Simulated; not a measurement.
# C2Rb2Pd, PBE: a self-consistent calculation at fixed positions

Program: an electronic-structure code (development build), plane waves with its own PAW datasets. The cell matches entry 1526412 of the Crystallography Open Database, at 1.044 times its volume per atom.

## Input

Lengths are in Å, energies in eV and positions fractional. Keys for the starting density, mixing and convergence are left out.

```yaml
crystal:
  lattice:
    - [2.717712, 4.707214, 0.0]
    - [-2.717712, 4.707214, 0.0]
    - [0.0, 0.0, 5.365123]
  atoms:
    - { symbol: C, position: [0.0, 0.0, 0.3809] }
    - { symbol: C, position: [0.0, 0.0, 0.6191] }
    - { symbol: Rb, position: [0.3333, 0.3334, 0.2775] }
    - { symbol: Rb, position: [0.6667, 0.6666, 0.7225] }
    - { symbol: Pd, position: [0.0, 0.0, 0.0] }
kpoints:
  mp_grid: { grid: [4, 4, 4], shift: [0.0, 0.0, 0.5] }
magnetization:
  spin_polarized: false
scf:
  occupations: { method: fermi_dirac }
  lower_state_search: "off"
hamiltonian:
  pseudopotentials: { kind: paw }
  xc: pbe
basis:
  ecutwfc: 420
```

## Result

- Free energy: -14009.2940 eV per cell, -2801.8588 eV per atom (its zero depends on the PAW datasets)
- Energy extrapolated to zero smearing: -14009.2940 eV per cell
- Valence electrons: 44
- k-points at the start of the run: 20
- Spin: not polarised

Electrons near each atom are the smooth valence density's integral over a sphere (radii in Å: C 1.06, Rb 1.40, Pd 1.40). The spheres may overlap, only waves up to 11 Å⁻¹ are summed, and the values aren't ionic charges.

| Atom | Electrons |
|---|---|
| C 1 | 4.20 |
| C 2 | 4.20 |
| Rb 3 | 7.47 |
| Rb 4 | 7.47 |
| Pd 5 | 17.47 |

Long-wave Fourier components of the smooth valence density, as its integral over the cell times exp(-iG·r), in electrons:

| h k l | d, Å | Re | Im |
|---|---|---|---|
| 0 0 1 | 5.365 | 8.30 | 0.00 |
| 0 1 0 | 4.707 | 15.4 | 0.00 |
| 1 0 0 | 4.707 | 15.4 | 0.00 |
| 1 1 0 | 4.707 | 15.4 | 0.00 |
| 0 1 1 | 3.538 | 1.32 | 0.00 |
| 0 1 -1 | 3.538 | 18.5 | 0.00 |
| 1 0 1 | 3.538 | 1.31 | 0.00 |
| 1 0 -1 | 3.538 | 18.5 | 0.00 |
| 1 1 1 | 3.538 | 18.5 | 0.00 |
| 1 1 -1 | 3.538 | 1.31 | 0.00 |
| 1 2 0 | 2.718 | 21.9 | 0.00 |
| 1 -1 0 | 2.718 | 21.9 | 0.00 |
| 2 1 0 | 2.718 | 21.9 | 0.00 |
| 0 0 2 | 2.683 | 4.24 | 0.00 |

This state isn't known to be the ground state.
